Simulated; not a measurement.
# Se4F4Y4, r2SCAN: a self-consistent calculation at fixed positions

Program: an electronic-structure code (development build), plane waves with its own PAW datasets. The cell is a crystal's, with a point defect. It was generated, and needn't be a real material.

## Input

Lengths are in Å, energies in eV and positions fractional. Keys for the starting density, mixing and convergence are left out.

```yaml
crystal:
  lattice:
    - [9.689378, 0.006864, 0.000765]
    - [0.004372, 6.338072, 0.094787]
    - [0.000315, 0.06125, 4.048496]
  atoms:
    - { symbol: Se, position: [0.389912, 0.24414, 0.209613] }
    - { symbol: F, position: [0.570342, 0.76494, 0.784191] }
    - { symbol: Se, position: [0.920974, 0.266573, 0.317114] }
    - { symbol: Se, position: [0.076412, 0.711074, 0.739985] }
    - { symbol: "Y", position: [0.154284, 0.03465, 0.270043] }
    - { symbol: "Y", position: [0.839297, 0.960237, 0.770022] }
    - { symbol: "Y", position: [0.674042, 0.443404, 0.235932] }
    - { symbol: "Y", position: [0.295688, 0.553063, 0.77966] }
    - { symbol: F, position: [0.466781, 0.099364, 0.731383] }
    - { symbol: F, position: [0.525265, 0.862272, 0.228595] }
    - { symbol: F, position: [0.966601, 0.416663, 0.74603] }
    - { symbol: Se, position: [0.044812, 0.58288, 0.206273] }
kpoints:
  mp_grid: { grid: [2, 3, 5], shift: [0.0, 0.5, 0.5] }
magnetization:
  spin_polarized: false
scf:
  occupations: { method: fermi_dirac }
  lower_state_search: "off"
hamiltonian:
  pseudopotentials: { kind: paw }
  xc: r2scan
basis:
  ecutwfc: 500
```

## Result

- Free energy: -40586.7697 eV per cell, -3382.2308 eV per atom (its zero depends on the PAW datasets)
- Energy extrapolated to zero smearing: -40586.6581 eV per cell
- Valence electrons: 136
- k-points at the start of the run: 16
- Spin: not polarised

Electrons near each atom are the smooth valence density's integral over a sphere (radii in Å: Se 1.40, F 0.96, Y 1.40). The spheres may overlap, only waves up to 11 Å⁻¹ are summed, and the values aren't ionic charges.

| Atom | Electrons |
|---|---|
| Se 1 | 15.06 |
| F 2 | 6.60 |
| Se 3 | 15.48 |
| Se 4 | 16.05 |
| Y 5 | 8.96 |
| Y 6 | 8.79 |
| Y 7 | 8.66 |
| Y 8 | 8.98 |
| F 9 | 6.64 |
| F 10 | 6.61 |
| F 11 | 6.82 |
| Se 12 | 15.75 |

Long-wave Fourier components of the smooth valence density, as the integral over the cell of the density times exp(-iG·r), in electrons:

| h k l | d, Å | Re | Im |
|---|---|---|---|
| 1 0 0 | 9.689 | 20.3 | -10.3 |
| 0 1 0 | 6.336 | -11.5 | -3.18 |
| 1 1 0 | 5.306 | -13.2 | 10.7 |
| 1 -1 0 | 5.299 | -21.3 | -4.05 |
| 2 0 0 | 4.845 | 34.2 | 2.30 |
| 0 0 1 | 4.047 | 3.78 | -11.4 |
| 2 1 0 | 3.851 | 35.9 | 12.0 |
| 2 -1 0 | 3.846 | -42.6 | 2.22 |
| 1 0 1 | 3.735 | -6.82 | -3.19 |
| 1 0 -1 | 3.734 | -5.78 | -3.78 |
| 0 1 1 | 3.458 | -33.2 | 9.48 |
| 0 1 -1 | 3.365 | 25.8 | 1.43 |
| 1 1 1 | 3.258 | -26.5 | 12.6 |
| 1 -1 -1 | 3.256 | 13.3 | 0.70 |

This state isn't known to be the ground state.
